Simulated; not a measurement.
# F4B4Ba2, a composed functional: a self-consistent calculation at fixed positions

Program: an electronic-structure code (development build), plane waves with its own PAW datasets. The cell is a known structure type with other elements put in, then strained and with its atoms displaced. It was generated, and needn't be a real material.

## Input

Lengths are in Å, energies in eV and positions fractional. Keys for the starting density, mixing and convergence are left out.

```yaml
crystal:
  lattice:
    - [2.923129, 2.435095, -0.010581]
    - [2.980285, -2.504537, 0.034907]
    - [-0.042402, 0.096334, -10.564787]
  atoms:
    - { symbol: F, position: [0.17537, 0.196776, 0.002039] }
    - { symbol: F, position: [0.798564, 0.847754, 0.491918] }
    - { symbol: F, position: [0.776793, 0.807431, 0.997304] }
    - { symbol: F, position: [0.153728, 0.231538, 0.526235] }
    - { symbol: B, position: [0.358772, 0.737728, 0.422935] }
    - { symbol: B, position: [0.644962, 0.314238, 0.925667] }
    - { symbol: B, position: [0.649632, 0.283541, 0.568498] }
    - { symbol: B, position: [0.30655, 0.668264, 0.057796] }
    - { symbol: Ba, position: [0.232424, 0.68526, 0.75504] }
    - { symbol: Ba, position: [0.853312, 0.254515, 0.234011] }
kpoints:
  mp_grid: { grid: [5, 5, 2], shift: [0.0, 0.0, 0.5] }
magnetization:
  spin_polarized: false
scf:
  occupations: { method: methfessel_paxton, width: 0.0152 }
  lower_state_search: "off"
hamiltonian:
  pseudopotentials: { kind: paw }
  xc:
    exchange: { pbe: { weight: 1.0, kappa: 0.623, mu: 0.2119 } }
    correlation: lda
basis:
  ecutwfc: 420
```

## Result

- Free energy: -15891.4715 eV per cell, -1589.1471 eV per atom (its zero depends on the PAW datasets)
- Energy extrapolated to zero smearing: -15891.4715 eV per cell
- Valence electrons: 60
- k-points at the start of the run: 25
- Spin: not polarised

Electrons near each atom are the smooth valence density's integral over a sphere (radii in Å: F 0.96, B 1.15, Ba 1.40). The spheres may overlap, only waves up to 11 Å⁻¹ are summed, and the values aren't ionic charges.

| Atom | Electrons |
|---|---|
| F 1 | 6.69 |
| F 2 | 6.68 |
| F 3 | 6.68 |
| F 4 | 6.69 |
| B 5 | 2.17 |
| B 6 | 2.28 |
| B 7 | 2.32 |
| B 8 | 2.28 |
| Ba 9 | 7.42 |
| Ba 10 | 7.39 |

Long-wave Fourier components of the smooth valence density, as its integral over the cell times exp(-iG·r), in electrons:

| h k l | d, Å | Re | Im |
|---|---|---|---|
| 0 0 1 | 10.563 | 1.37 | 0.98 |
| 0 0 2 | 5.282 | 17.8 | -1.87 |
| 0 1 0 | 3.831 | 3.75 | -1.59 |
| 1 0 0 | 3.745 | 8.31 | 0.09 |
| 0 1 -1 | 3.624 | 3.80 | 2.57 |
| 0 1 1 | 3.580 | -5.61 | -1.19 |
| 1 0 1 | 3.539 | 5.44 | -2.38 |
| 0 0 3 | 3.521 | -0.59 | 1.87 |
| 1 0 -1 | 3.520 | -6.91 | 1.55 |
| 0 1 -2 | 3.130 | 11.6 | -0.77 |
| 0 1 2 | 3.073 | 4.00 | -0.14 |
| 1 0 2 | 3.068 | 2.20 | 0.21 |
| 1 0 -2 | 3.042 | 5.35 | 3.70 |
| 1 1 0 | 2.951 | -4.96 | -0.51 |

This state isn't known to be the ground state.
